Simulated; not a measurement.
# K4Br4, a composed functional: a self-consistent calculation at fixed positions

Program: an electronic-structure code (development build), plane waves with its own PAW datasets. The cell is a slab in vacuum. It was generated, and needn't be a real material.

## Input

Lengths are in Å, energies in eV and positions fractional. Keys for the starting density, mixing and convergence are left out.

```yaml
crystal:
  lattice:
    - [7.729561, 0.0, 0.0]
    - [-0.025002, -8.336349, 0.0]
    - [0.0, 0.0, 16.617647]
  atoms:
    - { symbol: K, position: [0.052029, 0.975311, 0.068965] }
    - { symbol: K, position: [0.61076, 0.984572, 0.208689] }
    - { symbol: K, position: [0.91124, 0.451191, 0.222272] }
    - { symbol: K, position: [0.435108, 0.526662, 0.076378] }
    - { symbol: Br, position: [0.247938, 0.729629, 0.227394] }
    - { symbol: Br, position: [0.731614, 0.753254, 0.060907] }
    - { symbol: Br, position: [0.751499, 0.231786, 0.071726] }
    - { symbol: Br, position: [0.247256, 0.209772, 0.197928] }
kpoints:
  mp_grid: { grid: [3, 2, 1], shift: [0.5, 0.5, 0.0] }
magnetization:
  spin_polarized: false
scf:
  occupations: { method: fermi_dirac }
  lower_state_search: "off"
hamiltonian:
  pseudopotentials: { kind: paw }
  xc: { exchange: r2scan, correlation: pbe }
basis:
  ecutwfc: 500
```

## Result

- Free energy: -17353.5836 eV per cell, -2169.1979 eV per atom (its zero depends on the PAW datasets)
- Energy extrapolated to zero smearing: -17353.5836 eV per cell
- Valence electrons: 64
- k-points at the start of the run: 3
- Spin: not polarised

Electrons near each atom are the smooth valence density's integral over a sphere (radii in Å: K 1.40, Br 1.40). The spheres may overlap, only waves up to 11 Å⁻¹ are summed, and the values aren't ionic charges.

| Atom | Electrons |
|---|---|
| K 1 | 7.82 |
| K 2 | 7.80 |
| K 3 | 7.79 |
| K 4 | 7.82 |
| Br 5 | 6.10 |
| Br 6 | 6.15 |
| Br 7 | 6.13 |
| Br 8 | 6.12 |

Long-wave Fourier components of the smooth valence density, as its integral over the cell times exp(-iG·r), in electrons:

| h k l | d, Å | Re | Im |
|---|---|---|---|
| 0 0 1 | 16.618 | 35.2 | -43.6 |
| 0 1 0 | 8.336 | 2.05 | 1.11 |
| 0 0 2 | 8.309 | -7.40 | -34.9 |
| 1 0 0 | 7.729 | 0.35 | 3.39 |
| 0 1 1 | 7.451 | 1.62 | 0.13 |
| 0 1 -1 | 7.451 | 2.47 | 2.03 |
| 1 0 1 | 7.008 | -1.72 | 5.40 |
| 1 0 -1 | 7.008 | 0.50 | 6.31 |
| 0 1 2 | 5.885 | -0.09 | 0.26 |
| 0 1 -2 | 5.885 | 1.76 | 4.51 |
| 1 -1 0 | 5.676 | 0.29 | 4.76 |
| 1 1 0 | 5.660 | 3.58 | -1.60 |
| 1 0 2 | 5.659 | 2.02 | 8.58 |
| 1 0 -2 | 5.659 | -3.85 | 6.21 |

This state isn't known to be the ground state.
